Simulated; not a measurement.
# PdB, LDA with spin-orbit coupling: a self-consistent calculation at fixed positions

Program: an electronic-structure code (development build), plane waves with its own PAW datasets. The cell is a known structure type with other elements put in, at an estimated volume. It was generated, and needn't be a real material.

## Input

Lengths are in Å, energies in eV and positions fractional. Keys for the starting density, mixing and convergence are left out.

```yaml
crystal:
  lattice:
    - [2.76176618, 0.0, 0.0]
    - [0.0, 2.76176618, 0.0]
    - [0.0, 0.0, 2.76176618]
  atoms:
    - { symbol: Pd, position: [0.0, 0.0, 0.0], spin: 1, spin_axis: [0.0, 0.0, 1.0] }
    - { symbol: B, position: [0.5, 0.5, 0.5] }
kpoints:
  mp_grid: { grid: [6, 6, 6], shift: [0.0, 0.0, 0.0] }
magnetization:
  noncollinear: true
  spin_orbit: true
scf:
  occupations: { method: fermi_dirac }
hamiltonian:
  pseudopotentials: { kind: paw_fr }
  xc: lda
basis:
  ecutwfc: 420
```

## Result

- Free energy: -6995.4119 eV per cell, -3497.7060 eV per atom (its zero depends on the PAW datasets)
- Energy extrapolated to zero smearing: -6995.4014 eV per cell
- Valence electrons: 21
- k-points at the start of the run: 40
- Spin: spinor wavefunctions, with every site's spin moment under 0.01 μB

Electrons near each atom are the smooth valence density's integral over a sphere (radii in Å: Pd 1.40, B 1.15). The spheres may overlap, only waves up to 11 Å⁻¹ are summed, and the values aren't ionic charges.

| Atom | Electrons |
|---|---|
| Pd 1 | 17.68 |
| B 2 | 2.56 |

Long-wave Fourier components of the smooth valence density, as its integral over the cell times exp(-iG·r), in electrons:

| h k l | d, Å | Re | Im |
|---|---|---|---|
| 0 0 1 | 2.762 | 9.73 | 0.00 |
| 0 1 0 | 2.762 | 9.73 | 0.00 |
| 1 0 0 | 2.762 | 9.73 | 0.00 |
| 0 1 1 | 1.953 | 7.44 | 0.00 |
| 0 1 -1 | 1.953 | 7.44 | 0.00 |
| 1 0 1 | 1.953 | 7.44 | 0.00 |
| 1 0 -1 | 1.953 | 7.44 | 0.00 |
| 1 1 0 | 1.953 | 7.44 | 0.00 |
| 1 -1 0 | 1.953 | 7.44 | 0.00 |
| 1 1 1 | 1.595 | 4.77 | 0.00 |
| 1 1 -1 | 1.595 | 4.77 | 0.00 |
| 1 -1 1 | 1.595 | 4.77 | 0.00 |
| 1 -1 -1 | 1.595 | 4.77 | 0.00 |
| 0 0 2 | 1.381 | 3.35 | 0.00 |

This state isn't known to be the ground state.
